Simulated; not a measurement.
# Si7Ca2Ba2O16, LDA: a self-consistent calculation at fixed positions

Program: an electronic-structure code (development build), plane waves with its own PAW datasets. The cell is a crystal's, with a point defect. It was generated, and needn't be a real material.

## Input

Lengths are in Å, energies in eV and positions fractional. Keys for the starting density, mixing and convergence are left out.

```yaml
crystal:
  lattice:
    - [-4.175324, 4.304314, 8.102505]
    - [4.004407, -4.462312, 2.703693]
    - [4.30211, 4.652546, -2.840358]
  atoms:
    - { symbol: Si, position: [0.810208, 0.93806, 0.452016] }
    - { symbol: Si, position: [0.157501, 0.025395, 0.550548] }
    - { symbol: Si, position: [0.653142, 0.525291, 0.558327] }
    - { symbol: Si, position: [0.317877, 0.850337, 0.862888] }
    - { symbol: Si, position: [0.806125, 0.350452, 0.879238] }
    - { symbol: Si, position: [0.149259, 0.617738, 0.12192] }
    - { symbol: Si, position: [0.646652, 0.090926, 0.12593] }
    - { symbol: Ca, position: [0.463306, 0.954736, 0.491557] }
    - { symbol: Ca, position: [0.964502, 0.460348, 0.500452] }
    - { symbol: Ba, position: [0.002534, 0.997633, 0.003092] }
    - { symbol: Ba, position: [0.496169, 0.477444, 0.989937] }
    - { symbol: O, position: [0.134051, 0.278247, 0.48114] }
    - { symbol: O, position: [0.629884, 0.759631, 0.463382] }
    - { symbol: O, position: [0.456167, 0.339251, 0.525503] }
    - { symbol: O, position: [0.980757, 0.854625, 0.562187] }
    - { symbol: O, position: [0.138547, 0.667655, 0.86809] }
    - { symbol: O, position: [0.63764, 0.177783, 0.887033] }
    - { symbol: O, position: [0.46784, 0.940129, 0.128983] }
    - { symbol: O, position: [0.963018, 0.420942, 0.122551] }
    - { symbol: O, position: [0.209673, 0.880651, 0.333149] }
    - { symbol: O, position: [0.701236, 0.375346, 0.337849] }
    - { symbol: O, position: [0.372863, 0.693854, 0.663463] }
    - { symbol: O, position: [0.878476, 0.206296, 0.6733] }
    - { symbol: O, position: [0.286989, 0.482772, 0.186219] }
    - { symbol: O, position: [0.786818, 0.981598, 0.198512] }
    - { symbol: O, position: [0.295259, 0.103286, 0.810868] }
    - { symbol: O, position: [0.795522, 0.628901, 0.806742] }
kpoints:
  mp_grid: { grid: [2, 3, 3], shift: [0.5, 0.0, 0.5] }
magnetization:
  spin_polarized: false
scf:
  occupations: { method: fermi_dirac }
  lower_state_search: "off"
hamiltonian:
  pseudopotentials: { kind: paw }
  xc: lda
basis:
  ecutwfc: 420
```

## Result

- Free energy: -28265.2592 eV per cell, -1046.8615 eV per atom (its zero depends on the PAW datasets)
- Energy extrapolated to zero smearing: -28265.1637 eV per cell
- Valence electrons: 164
- k-points at the start of the run: 9
- Spin: not polarised

Electrons near each atom are the smooth valence density's integral over a sphere (radii in Å: Si 1.40, Ca 1.40, Ba 1.40, O 0.95). The spheres may overlap, only waves up to 11 Å⁻¹ are summed, and the values aren't ionic charges.

| Atom | Electrons |
|---|---|
| Si 1 | 4.17 |
| Si 2 | 4.28 |
| Si 3 | 4.38 |
| Si 4 | 4.32 |
| Si 5 | 4.11 |
| Si 6 | 4.30 |
| Si 7 | 4.56 |
| Ca 8 | 8.47 |
| Ca 9 | 8.49 |
| Ba 10 | 7.34 |
| Ba 11 | 7.33 |
| O 12 | 5.53 |
| O 13 | 5.65 |
| O 14 | 5.43 |
| O 15 | 5.63 |
| O 16 | 5.64 |
| O 17 | 5.67 |
| O 18 | 5.66 |
| O 19 | 5.64 |
| O 20 | 5.71 |
| O 21 | 5.68 |
| O 22 | 5.53 |
| O 23 | 5.66 |
| O 24 | 5.53 |
| O 25 | 5.75 |
| O 26 | 5.72 |
| O 27 | 5.69 |

Long-wave Fourier components of the smooth valence density, as its integral over the cell times exp(-iG·r), in electrons:

| h k l | d, Å | Re | Im |
|---|---|---|---|
| 1 0 0 | 9.150 | 0.61 | 1.36 |
| 1 0 -1 | 6.380 | -2.11 | -3.01 |
| 0 0 1 | 6.252 | -11.4 | 2.11 |
| 0 1 0 | 6.066 | 2.38 | -0.04 |
| 1 -1 0 | 5.974 | -14.8 | -0.56 |
| 0 1 -1 | 5.322 | -0.27 | -0.24 |
| 1 1 -1 | 4.694 | 7.32 | 11.2 |
| 2 0 -1 | 4.591 | 4.07 | -3.36 |
| 2 0 0 | 4.575 | 7.28 | 6.22 |
| 1 -1 1 | 4.513 | 7.16 | 2.06 |
| 1 1 0 | 4.462 | 4.58 | -5.11 |
| 1 0 1 | 4.451 | 0.71 | 1.50 |
| 2 -1 0 | 4.354 | -0.79 | 2.86 |
| 1 -1 -1 | 4.148 | -15.3 | -3.46 |

This state isn't known to be the ground state.
